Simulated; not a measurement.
# Pr3InN, PBE +U: a self-consistent calculation at fixed positions

Program: an electronic-structure code (development build), plane waves with its own PAW datasets. The cell is strained, with displaced atoms. It was generated, and needn't be a real material.

## Input

Lengths are in Å, energies in eV and positions fractional. Keys for the starting density, mixing and convergence are left out.

```yaml
crystal:
  lattice:
    - [4.709842, -0.022872, 0.005247]
    - [-0.022872, 4.891208, -0.07802]
    - [0.005247, -0.07802, 4.988327]
  atoms:
    - { symbol: Pr, position: [0.507809, 0.476933, 0.045412] }
    - { symbol: Pr, position: [0.987635, 0.48638, 0.510033] }
    - { symbol: Pr, position: [0.488341, 0.011188, 0.481269] }
    - { symbol: In, position: [0.05574, 0.978943, 0.005444] }
    - { symbol: "N", position: [0.456579, 0.534658, 0.478204] }
kpoints:
  mp_grid: { grid: [4, 4, 4], shift: [0.0, 0.5, 0.0] }
magnetization:
  spin_polarized: true
scf:
  occupations: { method: fermi_dirac, width: 0.0294 }
hamiltonian:
  pseudopotentials: { kind: paw }
  xc: pbe
  hubbard:
    projectors: all-electron-ortho-atomic
    sites: [{ species: Pr, l: f, u: 5.54, j: 0.56 }]
basis:
  ecutwfc: 420
```

## Result

- Free energy: -26787.2943 eV per cell, -5357.4589 eV per atom (its zero depends on the PAW datasets)
- Energy extrapolated to zero smearing: -26787.2899 eV per cell
- Valence electrons: 57
- k-points at the start of the run: 32
- Spin: collinear
- Total spin moment of the cell: about 6.5 μB

Electrons near each atom are the smooth valence density's integral over a sphere (radii in Å: Pr 1.40, In 1.40, N 1.02). The spheres may overlap, only waves up to 11 Å⁻¹ are summed, and the values aren't ionic charges. The spin moments are the program's own, from other spheres that don't overlap.

| Atom | Electrons | Spin moment, μB |
|---|---|---|
| Pr 1 | 10.64 | 1.87 |
| Pr 2 | 10.63 | 1.89 |
| Pr 3 | 10.59 | 1.93 |
| In 4 | 11.60 | -0.03 |
| N 5 | 5.00 | -0.04 |

Long-wave Fourier components of the smooth valence density, as its integral over the cell times exp(-iG·r), in electrons:

| h k l | d, Å | Re | Im |
|---|---|---|---|
| 0 0 1 | 4.986 | -3.41 | -4.12 |
| 0 1 0 | 4.889 | -2.97 | -0.40 |
| 1 0 0 | 4.710 | -3.44 | -4.26 |
| 0 1 -1 | 3.547 | 6.05 | -0.53 |
| 0 1 1 | 3.437 | 5.66 | 1.33 |
| 1 0 1 | 3.427 | 4.96 | 1.72 |
| 1 0 -1 | 3.421 | 5.42 | -4.90 |
| 1 -1 0 | 3.408 | 4.17 | -4.24 |
| 1 1 0 | 3.376 | 5.47 | -2.06 |
| 1 -1 1 | 2.845 | 18.2 | -6.96 |
| 1 1 -1 | 2.822 | 18.4 | 1.45 |
| 1 -1 -1 | 2.784 | 18.2 | -3.30 |
| 1 1 1 | 2.769 | 18.2 | -2.26 |
| 0 0 2 | 2.493 | 20.6 | -1.35 |

This state isn't known to be the ground state. An open f shell has many self-consistent states, and a run often ends in a higher one.
